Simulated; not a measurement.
# Rb3Pd3In2, a composed functional: a self-consistent calculation at fixed positions

Program: an electronic-structure code (development build), plane waves with its own PAW datasets. The cell is a known structure type with other elements put in, then strained and with its atoms displaced. It was generated, and needn't be a real material.

## Input

Lengths are in Å, energies in eV and positions fractional. Keys for the starting density, mixing and convergence are left out.

```yaml
crystal:
  lattice:
    - [3.209572, 5.509714, -0.065126]
    - [-3.155975, 5.47877, -0.00049]
    - [-3.246372, 1.773428, 7.187548]
  atoms:
    - { symbol: Rb, position: [0.493948, 0.037238, 0.488014] }
    - { symbol: Rb, position: [0.047557, 0.876816, 0.252368] }
    - { symbol: Rb, position: [0.870148, 0.145365, 0.744917] }
    - { symbol: Pd, position: [0.516047, 0.52974, 0.006636] }
    - { symbol: Pd, position: [0.023933, 0.42821, 0.007812] }
    - { symbol: Pd, position: [0.483447, 0.977726, 0.986671] }
    - { symbol: In, position: [0.251242, 0.498515, 0.697655] }
    - { symbol: In, position: [0.818712, 0.459999, 0.2748] }
kpoints:
  mp_grid: { grid: [4, 4, 3], shift: [0.5, 0.5, 0.0] }
magnetization:
  spin_polarized: false
scf:
  occupations: { method: fermi_dirac }
  lower_state_search: "off"
hamiltonian:
  pseudopotentials: { kind: paw }
  xc: { exchange: rpbe, correlation: lyp }
basis:
  ecutwfc: 420
```

## Result

- Free energy: -41960.3174 eV per cell, -5245.0397 eV per atom (its zero depends on the PAW datasets)
- Energy extrapolated to zero smearing: -41960.2465 eV per cell
- Valence electrons: 107
- k-points at the start of the run: 24
- Spin: not polarised

Electrons near each atom are the smooth valence density's integral over a sphere (radii in Å: Rb 1.40, Pd 1.40, In 1.40). The spheres may overlap, only waves up to 11 Å⁻¹ are summed, and the values aren't ionic charges.

| Atom | Electrons |
|---|---|
| Rb 1 | 7.46 |
| Rb 2 | 7.52 |
| Rb 3 | 7.49 |
| Pd 4 | 17.16 |
| Pd 5 | 17.18 |
| Pd 6 | 17.18 |
| In 7 | 11.46 |
| In 8 | 11.58 |

Long-wave Fourier components of the smooth valence density, as its integral over the cell times exp(-iG·r), in electrons:

| h k l | d, Å | Re | Im |
|---|---|---|---|
| 0 0 1 | 7.165 | 36.5 | -1.18 |
| 1 1 0 | 5.338 | -11.0 | -8.98 |
| 0 1 1 | 5.329 | -8.65 | 1.92 |
| 1 0 0 | 5.326 | -6.91 | -0.75 |
| 1 0 -1 | 4.965 | -22.3 | 6.74 |
| 1 1 1 | 4.869 | -24.6 | -13.6 |
| 0 1 0 | 4.862 | -19.2 | -6.44 |
| 1 1 -1 | 3.864 | 6.44 | -15.4 |
| 0 1 2 | 3.861 | 0.89 | 8.12 |
| 1 0 1 | 3.809 | 2.02 | -6.38 |
| 0 0 2 | 3.582 | 19.1 | -2.29 |
| 1 0 -2 | 3.433 | -21.4 | -2.90 |
| 1 1 2 | 3.366 | -16.9 | -13.2 |
| 0 1 -1 | 3.365 | -16.7 | -1.33 |

This state isn't known to be the ground state.
